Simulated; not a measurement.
# Y2C2I2, a composed functional: a self-consistent calculation at fixed positions

Program: an electronic-structure code (development build), plane waves with its own PAW datasets. The cell is a known structure type with other elements put in, at an estimated volume, with no exact symmetry. It was generated, and needn't be a real material.

## Input

Lengths are in Å, energies in eV and positions fractional. Keys for the starting density, mixing and convergence are left out.

```yaml
crystal:
  lattice:
    - [0.06274082, 3.94865719, -0.04942155]
    - [3.62616886, -1.91611629, 0.01570106]
    - [0.57805312, 0.14170819, -10.51861939]
  atoms:
    - { symbol: "Y", position: [0.200677, 0.304422, 0.863456] }
    - { symbol: "Y", position: [0.884434, 0.74577, 0.141812] }
    - { symbol: C, position: [0.444594, 0.833519, 0.982689] }
    - { symbol: C, position: [0.56383, 0.140139, 0.027425] }
    - { symbol: I, position: [0.230802, 0.348516, 0.336613] }
    - { symbol: I, position: [0.834584, 0.705662, 0.662369] }
kpoints:
  mp_grid: { grid: [5, 5, 2], shift: [0.5, 0.5, 0.0] }
magnetization:
  spin_polarized: false
scf:
  occupations: { method: fermi_dirac }
  lower_state_search: "off"
hamiltonian:
  pseudopotentials: { kind: paw }
  xc: { exchange: r2scan, correlation: pbe }
basis:
  ecutwfc: 500
```

## Result

- Free energy: -23283.1922 eV per cell, -3880.5320 eV per atom (its zero depends on the PAW datasets)
- Energy extrapolated to zero smearing: -23283.1697 eV per cell
- Valence electrons: 64
- k-points at the start of the run: 26
- Spin: not polarised

Electrons near each atom are the smooth valence density's integral over a sphere (radii in Å: Y 1.40, C 1.06, I 1.40). The spheres may overlap, only waves up to 11 Å⁻¹ are summed, and the values aren't ionic charges.

| Atom | Electrons |
|---|---|
| Y 1 | 8.84 |
| Y 2 | 8.80 |
| C 3 | 4.40 |
| C 4 | 4.37 |
| I 5 | 15.17 |
| I 6 | 15.16 |

Long-wave Fourier components of the smooth valence density, as its integral over the cell times exp(-iG·r), in electrons:

| h k l | d, Å | Re | Im |
|---|---|---|---|
| 0 0 1 | 10.515 | 3.77 | -0.51 |
| 0 0 2 | 5.257 | -9.13 | -0.43 |
| 0 1 0 | 3.650 | -9.36 | 2.35 |
| 1 0 0 | 3.516 | 8.44 | -3.14 |
| 0 1 1 | 3.511 | -2.48 | 0.85 |
| 0 0 3 | 3.505 | 17.4 | 0.26 |
| 1 -1 0 | 3.428 | 20.2 | -1.03 |
| 0 1 -1 | 3.389 | 15.2 | -1.97 |
| 1 0 1 | 3.386 | -14.7 | 1.34 |
| 1 0 -1 | 3.286 | 5.34 | -2.12 |
| 1 -1 -1 | 3.264 | -13.5 | 0.03 |
| 1 -1 1 | 3.255 | -0.42 | 0.60 |
| 0 1 2 | 3.081 | 32.2 | -5.39 |
| 1 0 2 | 2.992 | 17.2 | -4.69 |

This state isn't known to be the ground state.
